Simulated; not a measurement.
# Os3Tb3Ga9, PBE: a self-consistent calculation at fixed positions

Program: an electronic-structure code (development build), plane waves with its own PAW datasets. The cell matches entry 1536155 of the Crystallography Open Database, at 0.980 times its volume per atom.

## Input

Lengths are in Å, energies in eV and positions fractional. Keys for the starting density, mixing and convergence are left out.

```yaml
crystal:
  lattice:
    - [6.364055, 0.0, 0.0]
    - [0.0, 6.364055, 0.0]
    - [0.0, 0.0, 6.364055]
  atoms:
    - { symbol: Os, position: [0.0, 0.5, 0.5] }
    - { symbol: Os, position: [0.5, 0.0, 0.5] }
    - { symbol: Os, position: [0.5, 0.5, 0.0] }
    - { symbol: Tb, position: [0.5, 0.0, 0.0] }
    - { symbol: Tb, position: [0.0, 0.5, 0.0] }
    - { symbol: Tb, position: [0.0, 0.0, 0.5] }
    - { symbol: Ga, position: [0.0, 0.0, 0.0] }
    - { symbol: Ga, position: [0.29015, 0.29015, 0.29015] }
    - { symbol: Ga, position: [0.70985, 0.29015, 0.29015] }
    - { symbol: Ga, position: [0.70985, 0.70985, 0.29015] }
    - { symbol: Ga, position: [0.29015, 0.70985, 0.29015] }
    - { symbol: Ga, position: [0.29015, 0.70985, 0.70985] }
    - { symbol: Ga, position: [0.70985, 0.70985, 0.70985] }
    - { symbol: Ga, position: [0.70985, 0.29015, 0.70985] }
    - { symbol: Ga, position: [0.29015, 0.29015, 0.70985] }
kpoints:
  mp_grid: { grid: [3, 3, 3], shift: [0.5, 0.5, 0.5] }
magnetization:
  spin_polarized: false
scf:
  occupations: { method: fermi_dirac }
  lower_state_search: "off"
hamiltonian:
  pseudopotentials: { kind: paw }
  xc: pbe
basis:
  ecutwfc: 420
```

## Result

- Free energy: -98023.8829 eV per cell, -6534.9255 eV per atom (its zero depends on the PAW datasets)
- Energy extrapolated to zero smearing: -98022.7512 eV per cell
- Valence electrons: 222
- k-points at the start of the run: 4
- Spin: not polarised

Electrons near each atom are the smooth valence density's integral over a sphere (radii in Å: Os 1.40, Tb 1.40, Ga 1.40). The spheres may overlap, only waves up to 11 Å⁻¹ are summed, and the values aren't ionic charges.

| Atom | Electrons |
|---|---|
| Os 1 | 14.96 |
| Os 2 | 14.96 |
| Os 3 | 14.96 |
| Tb 4 | 16.99 |
| Tb 5 | 16.99 |
| Tb 6 | 16.99 |
| Ga 7 | 11.85 |
| Ga 8 | 12.33 |
| Ga 9 | 12.33 |
| Ga 10 | 12.33 |
| Ga 11 | 12.33 |
| Ga 12 | 12.33 |
| Ga 13 | 12.33 |
| Ga 14 | 12.33 |
| Ga 15 | 12.33 |

Long-wave Fourier components of the smooth valence density, as its integral over the cell times exp(-iG·r), in electrons:

| h k l | d, Å | Re | Im |
|---|---|---|---|
| 0 0 1 | 6.364 | -9.08 | 0.00 |
| 0 1 0 | 6.364 | -9.08 | 0.00 |
| 1 0 0 | 6.364 | -9.08 | 0.00 |
| 0 1 1 | 4.500 | -11.1 | 0.00 |
| 0 1 -1 | 4.500 | -11.1 | 0.00 |
| 1 0 1 | 4.500 | -11.1 | 0.00 |
| 1 0 -1 | 4.500 | -11.1 | 0.00 |
| 1 1 0 | 4.500 | -11.1 | 0.00 |
| 1 -1 0 | 4.500 | -11.1 | 0.00 |
| 1 1 1 | 3.674 | 1.44 | 0.00 |
| 1 1 -1 | 3.674 | 1.44 | 0.00 |
| 1 -1 1 | 3.674 | 1.44 | 0.00 |
| 1 -1 -1 | 3.674 | 1.44 | 0.00 |
| 0 0 2 | 3.182 | 9.06 | 0.00 |

This state isn't known to be the ground state.
